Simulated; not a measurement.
# CoAu2B2, r2SCAN: a self-consistent calculation at fixed positions

Program: an electronic-structure code (development build), plane waves with its own PAW datasets. The cell is a known structure type with other elements put in, then strained and with its atoms displaced. It was generated, and needn't be a real material.

## Input

Lengths are in Å, energies in eV and positions fractional. Keys for the starting density, mixing and convergence are left out.

```yaml
crystal:
  lattice:
    - [-0.039709, -0.04052, 3.339874]
    - [3.693522, -2.401883, 1.654827]
    - [3.728319, 2.394268, -1.743257]
  atoms:
    - { symbol: Co, position: [0.028666, 0.995542, 0.041551] }
    - { symbol: Au, position: [0.552207, 0.737723, 0.748566] }
    - { symbol: Au, position: [0.508136, 0.272574, 0.320333] }
    - { symbol: B, position: [0.828032, 0.671014, 0.289605] }
    - { symbol: B, position: [0.227696, 0.288935, 0.746145] }
kpoints:
  mp_grid: { grid: [7, 5, 5], shift: [0.5, 0.5, 0.0] }
magnetization:
  spin_polarized: false
scf:
  occupations: { method: cold, width: 0.0103 }
  lower_state_search: "off"
hamiltonian:
  pseudopotentials: { kind: paw }
  xc: r2scan
basis:
  ecutwfc: 500
```

## Result

- Free energy: -31768.0729 eV per cell, -6353.6146 eV per atom (its zero depends on the PAW datasets)
- Energy extrapolated to zero smearing: -31768.0729 eV per cell
- Valence electrons: 61
- k-points at the start of the run: 88
- Spin: not polarised

Electrons near each atom are the smooth valence density's integral over a sphere (radii in Å: Co 1.39, Au 1.40, B 1.15). The spheres may overlap, only waves up to 11 Å⁻¹ are summed, and the values aren't ionic charges.

| Atom | Electrons |
|---|---|
| Co 1 | 17.10 |
| Au 2 | 18.01 |
| Au 3 | 18.02 |
| B 4 | 2.74 |
| B 5 | 2.64 |

Long-wave Fourier components of the smooth valence density, as its integral over the cell times exp(-iG·r), in electrons:

| h k l | d, Å | Re | Im |
|---|---|---|---|
| 0 1 0 | 4.008 | 9.80 | 0.34 |
| 0 0 1 | 3.999 | 7.05 | -2.25 |
| 0 1 1 | 3.710 | -8.15 | 3.21 |
| 1 0 -1 | 3.072 | 18.6 | 1.43 |
| 1 1 0 | 3.018 | 9.24 | -1.62 |
| 1 1 -1 | 2.764 | -8.51 | 1.45 |
| 1 0 0 | 2.701 | -8.18 | 1.71 |
| 0 1 -1 | 2.377 | 27.0 | 6.12 |
| 1 0 -2 | 2.236 | 23.4 | 6.89 |
| 1 -1 -1 | 2.206 | 25.6 | 1.32 |
| 1 2 0 | 2.197 | 26.6 | -5.37 |
| 0 2 1 | 2.196 | 16.1 | -4.19 |
| 0 1 2 | 2.192 | 16.9 | -8.83 |
| 1 1 1 | 2.163 | 23.7 | -10.8 |

This state isn't known to be the ground state.
